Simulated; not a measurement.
# K6S6O4, RPBE: a self-consistent calculation at fixed positions

Program: an electronic-structure code (development build), plane waves with its own PAW datasets. The cell is disordered. It was generated, and needn't be a real material.

## Input

Lengths are in Å, energies in eV and positions fractional. Keys for the starting density, mixing and convergence are left out.

```yaml
crystal:
  lattice:
    - [8.023054, -0.696255, 0.102502]
    - [0.540912, 6.528292, -0.063389]
    - [-0.614415, 1.402525, 6.806828]
  atoms:
    - { symbol: K, position: [0.595329, 0.429989, 0.858391] }
    - { symbol: K, position: [0.859196, 0.686402, 0.171114] }
    - { symbol: K, position: [0.278205, 0.774856, 0.054505] }
    - { symbol: K, position: [0.580788, 0.957339, 0.722805] }
    - { symbol: K, position: [0.083208, 0.250496, 0.085848] }
    - { symbol: K, position: [0.971487, 0.657816, 0.689185] }
    - { symbol: S, position: [0.931428, 0.089076, 0.745207] }
    - { symbol: S, position: [0.3347, 0.025691, 0.379204] }
    - { symbol: S, position: [0.994966, 0.321147, 0.466666] }
    - { symbol: S, position: [0.538226, 0.476489, 0.258816] }
    - { symbol: S, position: [0.740308, 0.111972, 0.176179] }
    - { symbol: S, position: [0.234561, 0.152776, 0.646802] }
    - { symbol: O, position: [0.090044, 0.898993, 0.362693] }
    - { symbol: O, position: [0.754994, 0.898739, 0.432674] }
    - { symbol: O, position: [0.275252, 0.817138, 0.630453] }
    - { symbol: O, position: [0.256406, 0.421754, 0.369086] }
kpoints:
  mp_grid: { grid: [3, 3, 3], shift: [0.0, 0.0, 0.5] }
magnetization:
  spin_polarized: false
scf:
  occupations: { method: gaussian, width: 0.0195 }
  lower_state_search: "off"
hamiltonian:
  pseudopotentials: { kind: paw }
  xc: rpbe
basis:
  ecutwfc: 420
```

## Result

- Free energy: -16951.9972 eV per cell, -1059.4998 eV per atom (its zero depends on the PAW datasets)
- Energy extrapolated to zero smearing: -16951.9961 eV per cell
- Valence electrons: 114
- k-points at the start of the run: 14
- Spin: not polarised

Electrons near each atom are the smooth valence density's integral over a sphere (radii in Å: K 1.40, S 1.32, O 0.95). The spheres may overlap, only waves up to 11 Å⁻¹ are summed, and the values aren't ionic charges.

| Atom | Electrons |
|---|---|
| K 1 | 7.86 |
| K 2 | 7.91 |
| K 3 | 7.87 |
| K 4 | 7.91 |
| K 5 | 7.95 |
| K 6 | 7.90 |
| S 7 | 5.25 |
| S 8 | 5.04 |
| S 9 | 5.18 |
| S 10 | 5.06 |
| S 11 | 5.08 |
| S 12 | 5.11 |
| O 13 | 5.39 |
| O 14 | 5.41 |
| O 15 | 5.42 |
| O 16 | 5.34 |

Long-wave Fourier components of the smooth valence density, as its integral over the cell times exp(-iG·r), in electrons:

| h k l | d, Å | Re | Im |
|---|---|---|---|
| 1 0 0 | 8.018 | 11.3 | -5.49 |
| 0 0 1 | 6.828 | -8.76 | -4.83 |
| 0 1 0 | 6.439 | 9.87 | 5.25 |
| 1 0 -1 | 5.457 | -1.93 | 11.2 |
| 0 1 1 | 5.185 | -11.7 | 2.83 |
| 1 1 0 | 5.053 | 0.41 | -1.52 |
| 1 -1 0 | 4.988 | 2.33 | -1.69 |
| 1 0 1 | 4.974 | -7.16 | 1.07 |
| 1 -1 -1 | 4.479 | -4.23 | 9.44 |
| 0 1 -1 | 4.306 | -7.80 | -7.38 |
| 1 1 1 | 4.239 | 13.3 | -6.07 |
| 2 0 0 | 4.009 | -4.74 | -4.94 |
| 1 1 -1 | 3.905 | 7.36 | -5.05 |
| 1 -1 1 | 3.691 | 1.62 | -10.7 |

This state isn't known to be the ground state.
